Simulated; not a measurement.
# Pb2Ag2Te2O2, r2SCAN: a self-consistent calculation at fixed positions

Program: an electronic-structure code (development build), plane waves with its own PAW datasets. The cell is a known structure type with other elements put in, at an estimated volume. It was generated, and needn't be a real material.

## Input

Lengths are in Å, energies in eV and positions fractional. Keys for the starting density, mixing and convergence are left out.

```yaml
crystal:
  lattice:
    - [4.060269, 0.0, 0.0]
    - [0.0, 4.060269, 0.0]
    - [0.0, 0.0, 11.290425]
  atoms:
    - { symbol: Pb, position: [0.25, 0.25, 0.8912] }
    - { symbol: Pb, position: [0.75, 0.75, 0.1088] }
    - { symbol: Ag, position: [0.25, 0.25, 0.3447] }
    - { symbol: Ag, position: [0.75, 0.75, 0.6553] }
    - { symbol: Te, position: [0.25, 0.25, 0.596] }
    - { symbol: Te, position: [0.75, 0.75, 0.404] }
    - { symbol: O, position: [0.75, 0.25, 0.0] }
    - { symbol: O, position: [0.25, 0.75, 0.0] }
kpoints:
  mp_grid: { grid: [5, 5, 2], shift: [0.5, 0.5, 0.0] }
magnetization:
  spin_polarized: false
scf:
  occupations: { method: fermi_dirac }
  lower_state_search: "off"
hamiltonian:
  pseudopotentials: { kind: paw }
  xc: r2scan
basis:
  ecutwfc: 500
```

## Result

- Free energy: -54174.4005 eV per cell, -6771.8001 eV per atom (its zero depends on the PAW datasets)
- Energy extrapolated to zero smearing: -54174.3244 eV per cell
- Valence electrons: 110
- k-points at the start of the run: 12
- Spin: not polarised

Electrons near each atom are the smooth valence density's integral over a sphere (radii in Å: Pb 1.40, Ag 1.40, Te 1.40, O 0.95). The spheres may overlap, only waves up to 11 Å⁻¹ are summed, and the values aren't ionic charges.

| Atom | Electrons |
|---|---|
| Pb 1 | 11.91 |
| Pb 2 | 11.91 |
| Ag 3 | 17.98 |
| Ag 4 | 17.98 |
| Te 5 | 14.07 |
| Te 6 | 14.07 |
| O 7 | 5.61 |
| O 8 | 5.61 |

Long-wave Fourier components of the smooth valence density, as its integral over the cell times exp(-iG·r), in electrons:

| h k l | d, Å | Re | Im |
|---|---|---|---|
| 0 0 1 | 11.290 | -13.4 | 0.00 |
| 0 0 2 | 5.645 | 13.0 | 0.00 |
| 0 1 1 | 3.821 | 0.36 | 0.00 |
| 0 1 -1 | 3.821 | -0.36 | 0.00 |
| 1 0 1 | 3.821 | 0.36 | 0.00 |
| 1 0 -1 | 3.821 | -0.36 | 0.00 |
| 0 0 3 | 3.764 | 35.4 | 0.00 |
| 0 1 2 | 3.296 | 22.2 | 0.00 |
| 0 1 -2 | 3.296 | -22.2 | 0.00 |
| 1 0 2 | 3.296 | 22.2 | 0.00 |
| 1 0 -2 | 3.296 | -22.2 | 0.00 |
| 1 1 0 | 2.871 | -47.9 | 0.00 |
| 1 -1 0 | 2.871 | 47.9 | 0.00 |
| 0 0 4 | 2.823 | -35.1 | 0.00 |

This state isn't known to be the ground state.
